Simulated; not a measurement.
# Se4TiZr, r2SCAN: a self-consistent calculation at fixed positions

Program: an electronic-structure code (development build), plane waves with its own PAW datasets. The cell is strained, with displaced atoms. It was generated, and needn't be a real material.

## Input

Lengths are in Å, energies in eV and positions fractional. Keys for the starting density, mixing and convergence are left out.

```yaml
crystal:
  lattice:
    - [6.351344, -0.005728, -0.161246]
    - [-0.003445, 3.796069, 0.076891]
    - [-0.16389, 0.129932, 6.194674]
  atoms:
    - { symbol: Se, position: [0.235313, 0.999293, 0.341647] }
    - { symbol: Se, position: [0.777692, 0.0011, 0.698189] }
    - { symbol: Ti, position: [0.995192, 0.986666, 0.039169] }
    - { symbol: Se, position: [0.258108, 0.519977, 0.809859] }
    - { symbol: Se, position: [0.74689, 0.513339, 0.184017] }
    - { symbol: Zr, position: [0.028885, 0.458364, 0.504973] }
kpoints:
  mp_grid: { grid: [3, 5, 3], shift: [0.5, 0.5, 0.5] }
magnetization:
  spin_polarized: false
scf:
  occupations: { method: fermi_dirac, width: 0.0374 }
  lower_state_search: "off"
hamiltonian:
  pseudopotentials: { kind: paw }
  xc: r2scan
basis:
  ecutwfc: 500
```

## Result

- Free energy: -28618.8826 eV per cell, -4769.8138 eV per atom (its zero depends on the PAW datasets)
- Energy extrapolated to zero smearing: -28618.8826 eV per cell
- Valence electrons: 88
- k-points at the start of the run: 23
- Spin: not polarised

Electrons near each atom are the smooth valence density's integral over a sphere (radii in Å: Se 1.40, Ti 1.40, Zr 1.40). The spheres may overlap, only waves up to 11 Å⁻¹ are summed, and the values aren't ionic charges.

| Atom | Electrons |
|---|---|
| Se 1 | 15.35 |
| Se 2 | 15.13 |
| Ti 3 | 10.78 |
| Se 4 | 15.16 |
| Se 5 | 15.08 |
| Zr 6 | 10.26 |

Long-wave Fourier components of the smooth valence density, as its integral over the cell times exp(-iG·r), in electrons:

| h k l | d, Å | Re | Im |
|---|---|---|---|
| 1 0 0 | 6.345 | 22.9 | -1.57 |
| 0 0 1 | 6.185 | -1.13 | -0.33 |
| 1 0 -1 | 4.548 | -2.25 | 6.52 |
| 1 0 1 | 4.318 | 0.07 | 3.95 |
| 0 1 0 | 3.794 | 1.41 | 1.34 |
| 0 1 1 | 3.295 | -5.25 | 2.30 |
| 1 -1 0 | 3.256 | 5.09 | 2.28 |
| 1 1 0 | 3.256 | 5.63 | 0.08 |
| 0 1 -1 | 3.176 | -5.04 | 4.11 |
| 2 0 0 | 3.172 | -30.9 | 0.71 |
| 0 0 2 | 3.092 | -16.6 | -1.03 |
| 1 -1 -1 | 2.958 | 50.4 | 2.02 |
| 1 1 1 | 2.891 | -26.6 | 4.69 |
| 2 0 -1 | 2.884 | 8.46 | 5.01 |

This state isn't known to be the ground state.
